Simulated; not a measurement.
# BiNi2Na3O6, PBE: a self-consistent calculation at fixed positions

Program: an electronic-structure code (development build), plane waves with its own PAW datasets. The cell is a known structure type with other elements put in, at an estimated volume. It was generated, and needn't be a real material.

## Input

Lengths are in Å, energies in eV and positions fractional. Keys for the starting density, mixing and convergence are left out.

```yaml
crystal:
  lattice:
    - [2.733336, 4.722004, 0.0]
    - [2.733336, -4.722004, 0.0]
    - [1.850056, 0.0, -5.377411]
  atoms:
    - { symbol: Bi, position: [0.0, 0.0, 0.0] }
    - { symbol: Ni, position: [0.6664, 0.3336, 0.0] }
    - { symbol: Ni, position: [0.3336, 0.6664, 0.0] }
    - { symbol: Na, position: [0.5, 0.5, 0.5] }
    - { symbol: Na, position: [0.8328, 0.1672, 0.5] }
    - { symbol: Na, position: [0.1672, 0.8328, 0.5] }
    - { symbol: O, position: [0.6316, 0.943, 0.2094] }
    - { symbol: O, position: [0.057, 0.3684, 0.7906] }
    - { symbol: O, position: [0.3684, 0.057, 0.7906] }
    - { symbol: O, position: [0.943, 0.6316, 0.2094] }
    - { symbol: O, position: [0.7579, 0.7579, 0.8039] }
    - { symbol: O, position: [0.2421, 0.2421, 0.1961] }
kpoints:
  mp_grid: { grid: [4, 4, 4], shift: [0.0, 0.0, 0.5] }
magnetization:
  spin_polarized: false
scf:
  occupations: { method: fermi_dirac }
  lower_state_search: "off"
hamiltonian:
  pseudopotentials: { kind: paw }
  xc: pbe
basis:
  ecutwfc: 420
```

## Result

- Free energy: -31935.8041 eV per cell, -2661.3170 eV per atom (its zero depends on the PAW datasets)
- Energy extrapolated to zero smearing: -31935.6072 eV per cell
- Valence electrons: 114
- k-points at the start of the run: 20
- Spin: not polarised

Electrons near each atom are the smooth valence density's integral over a sphere (radii in Å: Bi 1.40, Ni 1.38, Na 1.40, O 0.95). The spheres may overlap, only waves up to 11 Å⁻¹ are summed, and the values aren't ionic charges.

| Atom | Electrons |
|---|---|
| Bi 1 | 13.81 |
| Ni 2 | 17.37 |
| Ni 3 | 17.37 |
| Na 4 | 8.46 |
| Na 5 | 8.49 |
| Na 6 | 8.49 |
| O 7 | 5.68 |
| O 8 | 5.68 |
| O 9 | 5.68 |
| O 10 | 5.68 |
| O 11 | 5.70 |
| O 12 | 5.70 |

Long-wave Fourier components of the smooth valence density, as its integral over the cell times exp(-iG·r), in electrons:

| h k l | d, Å | Re | Im |
|---|---|---|---|
| 0 0 1 | 5.377 | 29.6 | 0.00 |
| 1 -1 0 | 4.722 | -2.11 | 0.00 |
| 0 1 0 | 4.535 | -1.61 | 0.00 |
| 1 0 0 | 4.535 | -1.61 | 0.00 |
| 0 1 1 | 4.089 | -3.10 | 0.00 |
| 1 0 1 | 4.089 | -3.10 | 0.00 |
| 1 -1 1 | 3.548 | -3.84 | 0.00 |
| 1 -1 -1 | 3.548 | -3.84 | 0.00 |
| 0 1 -1 | 3.062 | -5.98 | 0.00 |
| 1 0 -1 | 3.062 | -5.98 | 0.00 |
| 1 1 1 | 2.697 | 13.5 | 0.00 |
| 0 0 2 | 2.689 | 30.5 | 0.00 |
| 1 -2 0 | 2.689 | 10.1 | 0.00 |
| 2 -1 0 | 2.689 | 10.1 | 0.00 |

This state isn't known to be the ground state.
